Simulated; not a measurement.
# GdInPd2, revPBE with spin-orbit coupling: a self-consistent calculation at fixed positions

Program: an electronic-structure code (development build), plane waves with its own PAW datasets. The cell is strained, with displaced atoms. It was generated, and needn't be a real material.

## Input

Lengths are in Å, energies in eV and positions fractional. Keys for the starting density, mixing and convergence are left out.

```yaml
crystal:
  lattice:
    - [-0.060387, 3.495175, 3.265918]
    - [3.393299, -0.002422, 3.207953]
    - [3.459956, 3.503867, -0.069079]
  atoms:
    - { symbol: Gd, position: [0.483802, 0.513987, 0.49003], spin: 7, spin_axis: [-0.01262, 0.73061, 0.68268] }
    - { symbol: In, position: [0.98551, 0.010511, 0.004463] }
    - { symbol: Pd, position: [0.262291, 0.219428, 0.244863], spin: 1, spin_axis: [-0.01262, 0.73061, 0.68268] }
    - { symbol: Pd, position: [0.737489, 0.730222, 0.746991], spin: 1, spin_axis: [-0.01262, 0.73061, 0.68268] }
kpoints:
  mp_grid: { grid: [5, 5, 5], shift: [0.0, 0.5, 0.5] }
magnetization:
  noncollinear: true
  spin_orbit: true
scf:
  occupations: { method: fermi_dirac }
hamiltonian:
  pseudopotentials: { kind: paw_fr }
  xc: revpbe
basis:
  ecutwfc: 420
```

## Result

- Free energy: -28919.6135 eV per cell, -7229.9034 eV per atom (its zero depends on the PAW datasets)
- Energy extrapolated to zero smearing: -28919.5728 eV per cell
- Valence electrons: 67
- k-points at the start of the run: 125
- Spin: spinor wavefunctions
- Total spin moment of the cell: about (-4.7, 0.4, 5.3) μB

Electrons near each atom are the smooth valence density's integral over a sphere (radii in Å: Gd 1.40, In 1.40, Pd 1.40). The spheres may overlap, only waves up to 11 Å⁻¹ are summed, and the values aren't ionic charges. The spin moments are the program's own, under a smooth weight round each atom that overlaps its neighbours', so an atom can show some of a neighbour's spin and they needn't add up to the total.

| Atom | Electrons | Spin moment (x, y, z), μB |
|---|---|---|
| Gd 1 | 15.81 | -4.38, 0.40, 4.96 |
| In 2 | 11.52 | -0.01, 0.00, 0.01 |
| Pd 3 | 17.30 | -0.02, 0.00, 0.02 |
| Pd 4 | 17.29 | -0.02, 0.00, 0.02 |

Long-wave Fourier components of the smooth valence density, as its integral over the cell times exp(-iG·r), in electrons:

| h k l | d, Å | Re | Im |
|---|---|---|---|
| 0 0 1 | 3.989 | -3.25 | -1.05 |
| 1 0 0 | 3.976 | -5.61 | -0.46 |
| 0 1 0 | 3.883 | -2.45 | 0.65 |
| 1 1 1 | 3.879 | -2.35 | -0.80 |
| 1 0 1 | 3.501 | -5.85 | 1.79 |
| 0 1 1 | 3.455 | -5.31 | -5.83 |
| 1 1 0 | 3.270 | -5.29 | -3.60 |
| 1 1 2 | 2.461 | 33.5 | 5.03 |
| 1 -1 0 | 2.457 | 33.4 | -0.46 |
| 1 0 -1 | 2.421 | 33.3 | 0.57 |
| 0 1 -1 | 2.393 | 32.7 | 1.02 |
| 2 1 1 | 2.386 | 32.3 | 5.40 |
| 1 2 1 | 2.331 | 30.9 | 5.63 |
| 1 0 2 | 2.105 | -0.71 | -1.36 |

This state isn't known to be the ground state.
